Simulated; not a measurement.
# Cd6Au6, r2SCAN: a self-consistent calculation at fixed positions

Program: an electronic-structure code (development build), plane waves with its own PAW datasets. The cell is a slab in vacuum. It was generated, and needn't be a real material.

## Input

Lengths are in Å, energies in eV and positions fractional. Keys for the starting density, mixing and convergence are left out.

```yaml
crystal:
  lattice:
    - [6.708637, 0.0, 0.0]
    - [0.004798, -3.115276, 0.0]
    - [0.0, 0.0, 19.005552]
  atoms:
    - { symbol: Cd, position: [0.642602, 0.982858, 0.120004] }
    - { symbol: Cd, position: [0.128546, 0.9974, 0.300253] }
    - { symbol: Cd, position: [0.623497, 0.011587, 0.476136] }
    - { symbol: Cd, position: [0.084699, 0.987621, 0.142996] }
    - { symbol: Cd, position: [0.582355, 0.975374, 0.321014] }
    - { symbol: Cd, position: [0.062157, 0.037196, 0.499061] }
    - { symbol: Au, position: [0.910614, 0.505573, 0.031941] }
    - { symbol: Au, position: [0.393931, 0.51091, 0.21291] }
    - { symbol: Au, position: [0.874396, 0.468802, 0.383685] }
    - { symbol: Au, position: [0.348236, 0.485361, 0.053657] }
    - { symbol: Au, position: [0.832267, 0.481628, 0.231681] }
    - { symbol: Au, position: [0.329104, 0.499031, 0.406625] }
kpoints:
  mp_grid: { grid: [3, 6, 1], shift: [0.5, 0.5, 0.0] }
magnetization:
  spin_polarized: false
scf:
  occupations: { method: cold, width: 0.0736 }
  lower_state_search: "off"
hamiltonian:
  pseudopotentials: { kind: paw }
  xc: r2scan
basis:
  ecutwfc: 500
```

## Result

- Free energy: -128589.5560 eV per cell, -10715.7963 eV per atom (its zero depends on the PAW datasets)
- Energy extrapolated to zero smearing: -128589.5556 eV per cell
- Valence electrons: 234
- k-points at the start of the run: 9
- Spin: not polarised

Electrons near each atom are the smooth valence density's integral over a sphere (radii in Å: Cd 1.40, Au 1.40). The spheres may overlap, only waves up to 11 Å⁻¹ are summed, and the values aren't ionic charges.

| Atom | Electrons |
|---|---|
| Cd 1 | 18.80 |
| Cd 2 | 18.88 |
| Cd 3 | 18.73 |
| Cd 4 | 18.82 |
| Cd 5 | 18.92 |
| Cd 6 | 18.65 |
| Au 7 | 17.74 |
| Au 8 | 17.93 |
| Au 9 | 17.98 |
| Au 10 | 17.78 |
| Au 11 | 17.96 |
| Au 12 | 17.92 |

Long-wave Fourier components of the smooth valence density, as its integral over the cell times exp(-iG·r), in electrons:

| h k l | d, Å | Re | Im |
|---|---|---|---|
| 0 0 1 | 19.006 | -14.2 | -138 |
| 0 0 2 | 9.503 | 12.8 | -1.57 |
| 1 0 0 | 6.709 | 8.39 | 3.20 |
| 0 0 3 | 6.335 | -10.5 | -40.6 |
| 1 0 1 | 6.326 | 2.35 | -1.12 |
| 1 0 -1 | 6.326 | -0.51 | -3.52 |
| 1 0 2 | 5.481 | 4.83 | -2.13 |
| 1 0 -2 | 5.481 | 9.43 | 4.49 |
| 0 0 4 | 4.751 | 11.7 | -9.73 |
| 1 0 3 | 4.606 | 1.15 | 5.49 |
| 1 0 -3 | 4.606 | -0.40 | -7.63 |
| 1 0 4 | 3.877 | 8.27 | -4.54 |
| 1 0 -4 | 3.877 | 11.9 | 5.47 |
| 0 0 5 | 3.801 | -17.9 | -16.3 |

This state isn't known to be the ground state.
